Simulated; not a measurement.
# Hg2Bi4S8, PBE: a self-consistent calculation at fixed positions

Program: an electronic-structure code (development build), plane waves with its own PAW datasets. The cell is disordered. It was generated, and needn't be a real material.

## Input

Lengths are in Å, energies in eV and positions fractional. Keys for the starting density, mixing and convergence are left out.

```yaml
crystal:
  lattice:
    - [8.036585, -0.408695, -2.276499]
    - [1.265986, 6.53515, 0.155875]
    - [0.029395, 1.242987, 7.486487]
  atoms:
    - { symbol: Hg, position: [0.940356, 0.493663, 0.199382] }
    - { symbol: Hg, position: [0.852823, 0.406697, 0.805406] }
    - { symbol: Bi, position: [0.19064, 0.087906, 0.126865] }
    - { symbol: Bi, position: [0.986286, 0.109661, 0.562616] }
    - { symbol: Bi, position: [0.746861, 0.979254, 0.997418] }
    - { symbol: Bi, position: [0.574918, 0.70819, 0.421316] }
    - { symbol: S, position: [0.580847, 0.232561, 0.577071] }
    - { symbol: S, position: [0.65294, 0.283567, 0.237302] }
    - { symbol: S, position: [0.362159, 0.957099, 0.609796] }
    - { symbol: S, position: [0.425598, 0.788545, 0.988123] }
    - { symbol: S, position: [0.292748, 0.509473, 0.196906] }
    - { symbol: S, position: [0.964049, 0.672829, 0.525627] }
    - { symbol: S, position: [0.389267, 0.386783, 0.9083] }
    - { symbol: S, position: [0.246031, 0.39476, 0.540294] }
kpoints:
  mp_grid: { grid: [3, 3, 3], shift: [0.5, 0.0, 0.0] }
magnetization:
  spin_polarized: false
scf:
  occupations: { method: fermi_dirac }
  lower_state_search: "off"
hamiltonian:
  pseudopotentials: { kind: paw }
  xc: pbe
basis:
  ecutwfc: 420
```

## Result

- Free energy: -84422.7284 eV per cell, -6030.1949 eV per atom (its zero depends on the PAW datasets)
- Energy extrapolated to zero smearing: -84422.5622 eV per cell
- Valence electrons: 148
- k-points at the start of the run: 14
- Spin: not polarised

Electrons near each atom are the smooth valence density's integral over a sphere (radii in Å: Hg 1.40, Bi 1.40, S 1.32). The spheres may overlap, only waves up to 11 Å⁻¹ are summed, and the values aren't ionic charges.

| Atom | Electrons |
|---|---|
| Hg 1 | 18.47 |
| Hg 2 | 18.49 |
| Bi 3 | 12.54 |
| Bi 4 | 12.56 |
| Bi 5 | 12.55 |
| Bi 6 | 12.53 |
| S 7 | 4.96 |
| S 8 | 4.98 |
| S 9 | 4.97 |
| S 10 | 4.96 |
| S 11 | 4.99 |
| S 12 | 5.03 |
| S 13 | 4.91 |
| S 14 | 4.94 |

Long-wave Fourier components of the smooth valence density, as its integral over the cell times exp(-iG·r), in electrons:

| h k l | d, Å | Re | Im |
|---|---|---|---|
| 1 0 0 | 7.901 | 18.3 | 17.5 |
| 0 0 1 | 7.105 | 3.51 | -9.46 |
| 0 1 0 | 6.426 | -12.5 | -16.7 |
| 1 0 -1 | 6.326 | 12.8 | 4.00 |
| 1 1 0 | 5.522 | -11.8 | -28.8 |
| 0 1 1 | 5.428 | 11.7 | 0.17 |
| 1 -1 -1 | 4.634 | -11.5 | 3.79 |
| 1 0 1 | 4.629 | -5.47 | 2.91 |
| 1 -1 0 | 4.579 | -10.5 | 6.97 |
| 1 1 -1 | 4.392 | -7.92 | -7.84 |
| 1 1 1 | 4.329 | -5.64 | 17.3 |
| 0 1 -1 | 4.299 | -8.84 | -10.8 |
| 2 0 -1 | 4.009 | -8.58 | 16.8 |
| 2 0 0 | 3.950 | 4.69 | 18.1 |

This state isn't known to be the ground state.
